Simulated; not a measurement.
# Na2Ge2Al2, PBE: a self-consistent calculation at fixed positions

Program: an electronic-structure code (development build), plane waves with its own PAW datasets. The cell is strained, with displaced atoms. It was generated, and needn't be a real material.

## Input

Lengths are in Å, energies in eV and positions fractional. Keys for the starting density, mixing and convergence are left out.

```yaml
crystal:
  lattice:
    - [4.22029, 0.019507, -0.009218]
    - [0.019507, 4.174598, 0.022069]
    - [-0.016442, 0.039363, 7.431572]
  atoms:
    - { symbol: Na, position: [0.282297, 0.292382, 0.623671] }
    - { symbol: Na, position: [0.730663, 0.779968, 0.386266] }
    - { symbol: Ge, position: [0.283437, 0.300132, 0.215607] }
    - { symbol: Ge, position: [0.760248, 0.761838, 0.778099] }
    - { symbol: Al, position: [0.808926, 0.264016, 0.996702] }
    - { symbol: Al, position: [0.231245, 0.751307, 0.021513] }
kpoints:
  mp_grid: { grid: [4, 4, 3], shift: [0.0, 0.5, 0.5] }
magnetization:
  spin_polarized: false
scf:
  occupations: { method: gaussian, width: 0.0476 }
  lower_state_search: "off"
hamiltonian:
  pseudopotentials: { kind: paw }
  xc: pbe
basis:
  ecutwfc: 420
```

## Result

- Free energy: -12638.4970 eV per cell, -2106.4162 eV per atom (its zero depends on the PAW datasets)
- Energy extrapolated to zero smearing: -12638.4956 eV per cell
- Valence electrons: 52
- k-points at the start of the run: 24
- Spin: not polarised

Electrons near each atom are the smooth valence density's integral over a sphere (radii in Å: Na 1.40, Ge 1.40, Al 1.40). The spheres may overlap, only waves up to 11 Å⁻¹ are summed, and the values aren't ionic charges.

| Atom | Electrons |
|---|---|
| Na 1 | 8.27 |
| Na 2 | 8.26 |
| Ge 3 | 13.07 |
| Ge 4 | 12.94 |
| Al 5 | 2.09 |
| Al 6 | 2.11 |

Long-wave Fourier components of the smooth valence density, as the integral over the cell of the density times exp(-iG·r), in electrons:

| h k l | d, Å | Re | Im |
|---|---|---|---|
| 0 0 1 | 7.431 | -2.57 | 0.23 |
| 1 0 0 | 4.220 | -3.42 | 0.23 |
| 0 1 0 | 4.174 | -3.37 | 0.64 |
| 0 0 2 | 3.716 | -17.1 | -1.07 |
| 1 0 -1 | 3.677 | 13.3 | -3.23 |
| 1 0 1 | 3.663 | -9.75 | 1.66 |
| 0 1 1 | 3.656 | -11.4 | 1.17 |
| 0 1 -1 | 3.623 | 10.7 | -2.55 |
| 1 1 0 | 2.982 | -29.6 | 9.49 |
| 1 -1 0 | 2.954 | 31.2 | 3.62 |
| 1 0 -2 | 2.795 | 21.0 | -1.17 |
| 0 1 2 | 2.790 | -17.2 | 4.48 |
| 1 0 2 | 2.783 | -18.4 | 1.88 |
| 1 1 1 | 2.772 | 7.76 | -2.32 |

This state isn't known to be the ground state.
